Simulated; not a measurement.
# Rh4Ge4, a composed functional: a self-consistent calculation at fixed positions

Program: an electronic-structure code (development build), plane waves with its own PAW datasets. The cell is strained, with displaced atoms. It was generated, and needn't be a real material.

## Input

Lengths are in Å, energies in eV and positions fractional. Keys for the starting density, mixing and convergence are left out.

```yaml
crystal:
  lattice:
    - [6.667179, -0.031583, -0.055624]
    - [-0.027782, 5.671973, 0.186632]
    - [-0.027898, 0.106413, 3.249549]
  atoms:
    - { symbol: Rh, position: [0.190745, 0.003269, 0.226317] }
    - { symbol: Rh, position: [0.803515, 0.013914, 0.71154] }
    - { symbol: Rh, position: [0.700643, 0.489199, 0.777908] }
    - { symbol: Rh, position: [0.292533, 0.502989, 0.151593] }
    - { symbol: Ge, position: [0.581684, 0.211269, 0.245659] }
    - { symbol: Ge, position: [0.430455, 0.81332, 0.749495] }
    - { symbol: Ge, position: [0.060521, 0.31505, 0.748697] }
    - { symbol: Ge, position: [0.909359, 0.676429, 0.285734] }
kpoints:
  mp_grid: { grid: [3, 3, 6], shift: [0.0, 0.5, 0.0] }
magnetization:
  spin_polarized: false
scf:
  occupations: { method: fermi_dirac }
  lower_state_search: "off"
hamiltonian:
  pseudopotentials: { kind: paw }
  xc: { exchange: rpw86, correlation: none }
basis:
  ecutwfc: 420
```

## Result

- Free energy: -42660.5436 eV per cell, -5332.5680 eV per atom (its zero depends on the PAW datasets)
- Energy extrapolated to zero smearing: -42660.4833 eV per cell
- Valence electrons: 124
- k-points at the start of the run: 28
- Spin: not polarised

Electrons near each atom are the smooth valence density's integral over a sphere (radii in Å: Rh 1.40, Ge 1.40). The spheres may overlap, only waves up to 11 Å⁻¹ are summed, and the values aren't ionic charges.

| Atom | Electrons |
|---|---|
| Rh 1 | 16.39 |
| Rh 2 | 16.52 |
| Rh 3 | 16.71 |
| Rh 4 | 16.48 |
| Ge 5 | 13.45 |
| Ge 6 | 13.26 |
| Ge 7 | 13.46 |
| Ge 8 | 13.34 |

Long-wave Fourier components of the smooth valence density, as its integral over the cell times exp(-iG·r), in electrons:

| h k l | d, Å | Re | Im |
|---|---|---|---|
| 1 0 0 | 6.666 | 1.83 | 2.99 |
| 0 1 0 | 5.663 | -2.66 | -3.21 |
| 1 -1 0 | 4.335 | -0.40 | 0.01 |
| 1 1 0 | 4.297 | 4.52 | -2.53 |
| 2 0 0 | 3.333 | -13.7 | -0.15 |
| 0 0 1 | 3.244 | 5.52 | 2.02 |
| 1 0 -1 | 2.936 | 15.7 | -8.38 |
| 1 0 1 | 2.898 | -24.4 | -9.52 |
| 0 1 1 | 2.898 | -7.26 | -2.18 |
| 2 -1 0 | 2.884 | 28.9 | 0.38 |
| 2 1 0 | 2.861 | -27.4 | -0.84 |
| 0 2 0 | 2.831 | 13.8 | 0.45 |
| 0 1 -1 | 2.739 | -7.95 | -1.65 |
| 1 -1 -1 | 2.676 | 32.9 | 4.67 |

This state isn't known to be the ground state.
